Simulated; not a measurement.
# Ir2Nb2, PBE: a self-consistent calculation at fixed positions

Program: an electronic-structure code (development build), plane waves with its own PAW datasets. The cell is a crystal's, with a point defect. It was generated, and needn't be a real material.

## Input

Lengths are in Å, energies in eV and positions fractional. Keys for the starting density, mixing and convergence are left out.

```yaml
crystal:
  lattice:
    - [4.18557, 0.019182, 0.012127]
    - [0.019182, 4.165532, 0.016579]
    - [0.011616, 0.01588, 3.934858]
  atoms:
    - { symbol: Ir, position: [0.512315, 0.382962, 0.977985] }
    - { symbol: Nb, position: [0.018932, 0.983514, 0.999708] }
    - { symbol: Nb, position: [0.115745, 0.511328, 0.530289] }
    - { symbol: Ir, position: [0.525197, 0.080096, 0.488292] }
kpoints:
  mp_grid: { grid: [4, 4, 5], shift: [0.5, 0.5, 0.5] }
magnetization:
  spin_polarized: false
scf:
  occupations: { method: fermi_dirac }
  lower_state_search: "off"
hamiltonian:
  pseudopotentials: { kind: paw }
  xc: pbe
basis:
  ecutwfc: 420
```

## Result

- Free energy: -32974.1308 eV per cell, -8243.5327 eV per atom (its zero depends on the PAW datasets)
- Energy extrapolated to zero smearing: -32974.0671 eV per cell
- Valence electrons: 60
- k-points at the start of the run: 40
- Spin: not polarised

Electrons near each atom are the smooth valence density's integral over a sphere (radii in Å: Ir 1.40, Nb 1.40). The spheres may overlap, only waves up to 11 Å⁻¹ are summed, and the values aren't ionic charges.

| Atom | Electrons |
|---|---|
| Ir 1 | 16.52 |
| Nb 2 | 11.46 |
| Nb 3 | 11.62 |
| Ir 4 | 16.46 |

Long-wave Fourier components of the smooth valence density, as its integral over the cell times exp(-iG·r), in electrons:

| h k l | d, Å | Re | Im |
|---|---|---|---|
| 1 0 0 | 4.185 | -9.49 | -4.18 |
| 0 1 0 | 4.165 | 1.69 | -13.1 |
| 0 0 1 | 3.935 | 0.07 | 2.48 |
| 1 1 0 | 2.966 | 2.05 | 16.8 |
| 1 -1 0 | 2.939 | -1.23 | -7.71 |
| 1 0 1 | 2.875 | 2.50 | 3.01 |
| 0 1 1 | 2.872 | -2.12 | -4.36 |
| 1 0 -1 | 2.858 | 0.83 | 2.37 |
| 0 1 -1 | 2.849 | -3.03 | 1.25 |
| 1 1 1 | 2.380 | 19.2 | -3.02 |
| 1 1 -1 | 2.357 | 20.9 | -4.20 |
| 1 -1 -1 | 2.356 | 20.5 | -7.28 |
| 1 -1 1 | 2.353 | 20.4 | -6.30 |
| 2 0 0 | 2.093 | 16.2 | -7.80 |

This state isn't known to be the ground state.
